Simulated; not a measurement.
# Pt3F3Bi3, a composed functional: a self-consistent calculation at fixed positions

Program: an electronic-structure code (development build), plane waves with its own PAW datasets. The cell is a known structure type with other elements put in, then strained and with its atoms displaced. It was generated, and needn't be a real material.

## Input

Lengths are in Å, energies in eV and positions fractional. Keys for the starting density, mixing and convergence are left out.

```yaml
crystal:
  lattice:
    - [3.579849, 6.146236, 0.108964]
    - [-3.592583, 6.153588, 0.030138]
    - [0.040771, 0.041539, 3.690188]
  atoms:
    - { symbol: Pt, position: [0.020462, 0.025369, 0.566338] }
    - { symbol: F, position: [0.267195, 0.775991, 0.940252] }
    - { symbol: F, position: [0.774357, 0.000456, 0.997351] }
    - { symbol: F, position: [0.050328, 0.23426, 0.979542] }
    - { symbol: Bi, position: [0.623105, 0.409174, 0.478211] }
    - { symbol: Bi, position: [0.402109, 0.00591, 0.486374] }
    - { symbol: Bi, position: [0.98264, 0.548801, 0.462104] }
    - { symbol: Pt, position: [0.348547, 0.342024, 0.996956] }
    - { symbol: Pt, position: [0.702719, 0.671424, 0.972594] }
kpoints:
  mp_grid: { grid: [3, 3, 5], shift: [0.0, 0.5, 0.5] }
magnetization:
  spin_polarized: false
scf:
  occupations: { method: fermi_dirac, width: 0.0396 }
  lower_state_search: "off"
hamiltonian:
  pseudopotentials: { kind: paw }
  xc:
    exchange: { pbe: { weight: 1.0, kappa: 0.689, mu: 0.1985 } }
    correlation: pbe
basis:
  ecutwfc: 420
```

## Result

- Free energy: -76939.0622 eV per cell, -8548.7847 eV per atom (its zero depends on the PAW datasets)
- Energy extrapolated to zero smearing: -76939.0490 eV per cell
- Valence electrons: 120
- k-points at the start of the run: 23
- Spin: not polarised

Electrons near each atom are the smooth valence density's integral over a sphere (radii in Å: Pt 1.40, F 0.96, Bi 1.40). The spheres may overlap, only waves up to 11 Å⁻¹ are summed, and the values aren't ionic charges.

| Atom | Electrons |
|---|---|
| Pt 1 | 16.73 |
| F 2 | 6.60 |
| F 3 | 6.58 |
| F 4 | 6.64 |
| Bi 5 | 12.79 |
| Bi 6 | 12.79 |
| Bi 7 | 12.94 |
| Pt 8 | 16.90 |
| Pt 9 | 17.17 |

Long-wave Fourier components of the smooth valence density, as its integral over the cell times exp(-iG·r), in electrons:

| h k l | d, Å | Re | Im |
|---|---|---|---|
| 0 1 0 | 6.201 | -2.16 | -5.35 |
| 1 0 0 | 6.188 | 1.70 | 1.02 |
| 1 1 0 | 6.149 | -6.20 | -9.52 |
| 0 0 1 | 3.689 | 3.14 | 6.20 |
| 1 -1 0 | 3.586 | 20.9 | -10.1 |
| 1 2 0 | 3.562 | 24.5 | -12.1 |
| 2 1 0 | 3.555 | 12.8 | -5.65 |
| 1 0 1 | 3.212 | -8.56 | 3.41 |
| 1 1 1 | 3.195 | -7.25 | 15.2 |
| 0 1 -1 | 3.181 | -6.39 | -2.05 |
| 0 1 1 | 3.160 | -10.7 | 10.0 |
| 1 1 -1 | 3.132 | -13.9 | 2.81 |
| 1 0 -1 | 3.127 | -11.5 | -4.09 |
| 0 2 0 | 3.101 | 12.9 | 0.04 |

This state isn't known to be the ground state.
